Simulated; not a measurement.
# SbTe, PBE with spin-orbit coupling: a self-consistent calculation at fixed positions

Program: an electronic-structure code (development build), plane waves with its own PAW datasets. The cell is a known structure type with other elements put in, then strained and with its atoms displaced. It was generated, and needn't be a real material.

## Input

Lengths are in Å, energies in eV and positions fractional. Keys for the starting density, mixing and convergence are left out.

```yaml
crystal:
  lattice:
    - [-0.010819, 3.202995, 3.127753]
    - [3.177676, 0.056684, 3.06025]
    - [3.180259, 3.138075, 0.054101]
  atoms:
    - { symbol: Sb, position: [0.905809, 0.118651, 0.911417] }
    - { symbol: Te, position: [0.548612, 0.502149, 0.430294] }
kpoints:
  mp_grid: { grid: [5, 5, 5], shift: [0.0, 0.5, 0.0] }
magnetization:
  noncollinear: true
  spin_orbit: true
scf:
  occupations: { method: fermi_dirac }
hamiltonian:
  pseudopotentials: { kind: paw_fr }
  xc: pbe
basis:
  ecutwfc: 420
```

## Result

- Free energy: -13468.9316 eV per cell, -6734.4658 eV per atom (its zero depends on the PAW datasets)
- Energy extrapolated to zero smearing: -13468.9041 eV per cell
- Valence electrons: 31
- k-points at the start of the run: 63
- Spin: spinor wavefunctions, with every site's spin moment under 0.01 μB

Electrons near each atom are the smooth valence density's integral over a sphere (radii in Å: Sb 1.40, Te 1.40). The spheres may overlap, only waves up to 11 Å⁻¹ are summed, and the values aren't ionic charges.

| Atom | Electrons |
|---|---|
| Sb 1 | 13.09 |
| Te 2 | 14.13 |

Long-wave Fourier components of the smooth valence density, as the integral over the cell of the density times exp(-iG·r), in electrons:

| h k l | d, Å | Re | Im |
|---|---|---|---|
| 1 0 0 | 3.670 | -1.91 | 8.97 |
| 1 1 1 | 3.653 | -1.40 | 2.72 |
| 0 0 1 | 3.568 | -1.15 | 0.78 |
| 0 1 0 | 3.564 | -3.30 | -6.65 |
| 0 1 1 | 3.184 | 18.1 | 2.32 |
| 1 0 1 | 3.140 | 13.5 | 9.68 |
| 1 1 0 | 3.065 | 17.9 | -4.37 |
| 1 -1 0 | 2.239 | 8.13 | 4.48 |
| 2 1 1 | 2.238 | 10.4 | 4.29 |
| 1 1 2 | 2.233 | 9.73 | 9.14 |
| 1 0 -1 | 2.213 | 11.6 | -4.37 |
| 1 2 1 | 2.204 | 12.9 | -1.49 |
| 0 1 -1 | 2.152 | 7.62 | -9.02 |
| 1 -1 -1 | 1.922 | -0.26 | 7.71 |

This state isn't known to be the ground state.
